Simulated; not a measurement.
# F6KRb2Bi, PBE: a self-consistent calculation at fixed positions

Program: an electronic-structure code (development build), plane waves with its own PAW datasets. The cell is strained, with displaced atoms. It was generated, and needn't be a real material.

## Input

Lengths are in Å, energies in eV and positions fractional. Keys for the starting density, mixing and convergence are left out.

```yaml
crystal:
  lattice:
    - [-0.07848, 4.91705, 4.844811]
    - [4.777116, 0.032078, 4.734253]
    - [4.788285, 4.817662, 0.020909]
  atoms:
    - { symbol: F, position: [0.770066, 0.245941, 0.240028] }
    - { symbol: F, position: [0.227255, 0.797934, 0.213239] }
    - { symbol: F, position: [0.254155, 0.773841, 0.757626] }
    - { symbol: F, position: [0.752823, 0.232173, 0.770971] }
    - { symbol: F, position: [0.213487, 0.207697, 0.807949] }
    - { symbol: F, position: [0.777297, 0.738244, 0.2551] }
    - { symbol: K, position: [0.51216, 0.478844, 0.496389] }
    - { symbol: Rb, position: [0.243769, 0.257318, 0.228955] }
    - { symbol: Rb, position: [0.747197, 0.761437, 0.746704] }
    - { symbol: Bi, position: [0.977287, 0.034973, 0.978852] }
kpoints:
  mp_grid: { grid: [3, 3, 3], shift: [0.0, 0.5, 0.0] }
magnetization:
  spin_polarized: false
scf:
  occupations: { method: fermi_dirac }
  lower_state_search: "off"
hamiltonian:
  pseudopotentials: { kind: paw }
  xc: pbe
basis:
  ecutwfc: 420
```

## Result

- Free energy: -25328.0032 eV per cell, -2532.8003 eV per atom (its zero depends on the PAW datasets)
- Energy extrapolated to zero smearing: -25328.0032 eV per cell
- Valence electrons: 84
- k-points at the start of the run: 14
- Spin: not polarised

Electrons near each atom are the smooth valence density's integral over a sphere (radii in Å: F 0.96, K 1.40, Rb 1.40, Bi 1.40). The spheres may overlap, only waves up to 11 Å⁻¹ are summed, and the values aren't ionic charges.

| Atom | Electrons |
|---|---|
| F 1 | 6.69 |
| F 2 | 6.66 |
| F 3 | 6.66 |
| F 4 | 6.72 |
| F 5 | 6.75 |
| F 6 | 6.67 |
| K 7 | 7.91 |
| Rb 8 | 7.42 |
| Rb 9 | 7.42 |
| Bi 10 | 12.81 |

Long-wave Fourier components of the smooth valence density, as its integral over the cell times exp(-iG·r), in electrons:

| h k l | d, Å | Re | Im |
|---|---|---|---|
| 1 0 0 | 5.673 | 8.98 | 2.34 |
| 1 1 1 | 5.552 | 7.10 | -0.04 |
| 0 0 1 | 5.520 | 10.4 | 0.96 |
| 0 1 0 | 5.502 | 9.58 | -3.40 |
| 1 0 1 | 4.850 | 18.4 | -3.26 |
| 0 1 1 | 4.821 | 18.4 | -0.36 |
| 1 1 0 | 4.777 | 19.0 | -4.72 |
| 2 1 1 | 3.450 | 12.8 | -1.15 |
| 1 -1 0 | 3.442 | 12.2 | -0.46 |
| 1 0 -1 | 3.425 | 13.4 | -2.22 |
| 1 1 2 | 3.396 | 12.2 | 1.75 |
| 1 2 1 | 3.363 | 12.5 | -0.92 |
| 0 1 -1 | 3.358 | 13.5 | -6.97 |
| 2 0 1 | 2.957 | 0.84 | 2.71 |

This state isn't known to be the ground state.
